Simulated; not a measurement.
# Rb2O2V, PBE0: a self-consistent calculation at fixed positions

Program: an electronic-structure code (development build), plane waves with its own PAW datasets. The cell is a known structure type with other elements put in, at an estimated volume. It was generated, and needn't be a real material.

## Input

Lengths are in Å, energies in eV and positions fractional. Keys for the starting density, mixing and convergence are left out.

```yaml
crystal:
  lattice:
    - [0.0, 4.190904, 0.0]
    - [4.190904, 0.0, 0.0]
    - [2.095452, 2.095452, -6.612293]
  atoms:
    - { symbol: Rb, position: [0.3451, 0.3451, 0.3098], spin: 0.0 }
    - { symbol: Rb, position: [0.6549, 0.6549, 0.6902], spin: 0.0 }
    - { symbol: O, position: [0.1273, 0.1273, 0.7454], spin: 0.0 }
    - { symbol: O, position: [0.8727, 0.8727, 0.2546], spin: 0.0 }
    - { symbol: V, position: [0.0, 0.0, 0.0], spin: 2.0 }
kpoints:
  mp_grid: { grid: [5, 5, 3], shift: [0, 0, 0] }
magnetization:
  spin_polarized: true
scf:
  occupations: { method: fermi_dirac, width: 0.0288 }
hamiltonian:
  pseudopotentials: { kind: paw }
  xc: pbe0
basis:
  ecutwfc: 420
```

## Result

- Free energy: -10587.2779 eV per cell, -2117.4556 eV per atom (its zero depends on the PAW datasets)
- Energy extrapolated to zero smearing: -10587.2775 eV per cell
- Valence electrons: 43
- k-points at the start of the run: 24
- Spin: collinear
- Total spin moment of the cell: about 2.7 μB

Electrons near each atom are the smooth valence density's integral over a sphere (radii in Å: Rb 1.40, O 0.95, V 1.40). The spheres may overlap, only waves up to 11 Å⁻¹ are summed, and the values aren't ionic charges. The spin moments are the program's own, from other spheres that don't overlap.

| Atom | Electrons | Spin moment, μB |
|---|---|---|
| Rb 1 | 7.49 | 0.02 |
| Rb 2 | 7.49 | 0.02 |
| O 3 | 5.76 | -0.08 |
| O 4 | 5.76 | -0.08 |
| V 5 | 13.57 | 1.33 |

Long-wave Fourier components of the smooth valence density, as its integral over the cell times exp(-iG·r), in electrons:

| h k l | d, Å | Re | Im |
|---|---|---|---|
| 0 0 1 | 6.612 | 5.84 | 0.00 |
| 0 1 0 | 3.995 | 10.9 | 0.00 |
| 0 1 1 | 3.995 | 10.9 | 0.00 |
| 1 0 0 | 3.995 | 10.9 | 0.00 |
| 1 0 1 | 3.995 | 10.9 | 0.00 |
| 0 0 2 | 3.306 | -7.85 | 0.00 |
| 0 1 2 | 3.037 | 9.82 | 0.00 |
| 0 1 -1 | 3.037 | 9.82 | 0.00 |
| 1 0 2 | 3.037 | 9.82 | 0.00 |
| 1 0 -1 | 3.037 | 9.82 | 0.00 |
| 1 1 1 | 2.963 | 25.5 | 0.00 |
| 1 -1 0 | 2.963 | 25.5 | 0.00 |
| 1 1 0 | 2.704 | 4.71 | 0.00 |
| 1 1 2 | 2.704 | 4.71 | 0.00 |

This state isn't known to be the ground state. A hybrid can settle in a wrong state on a partly filled d or f shell, so these values are doubtful.
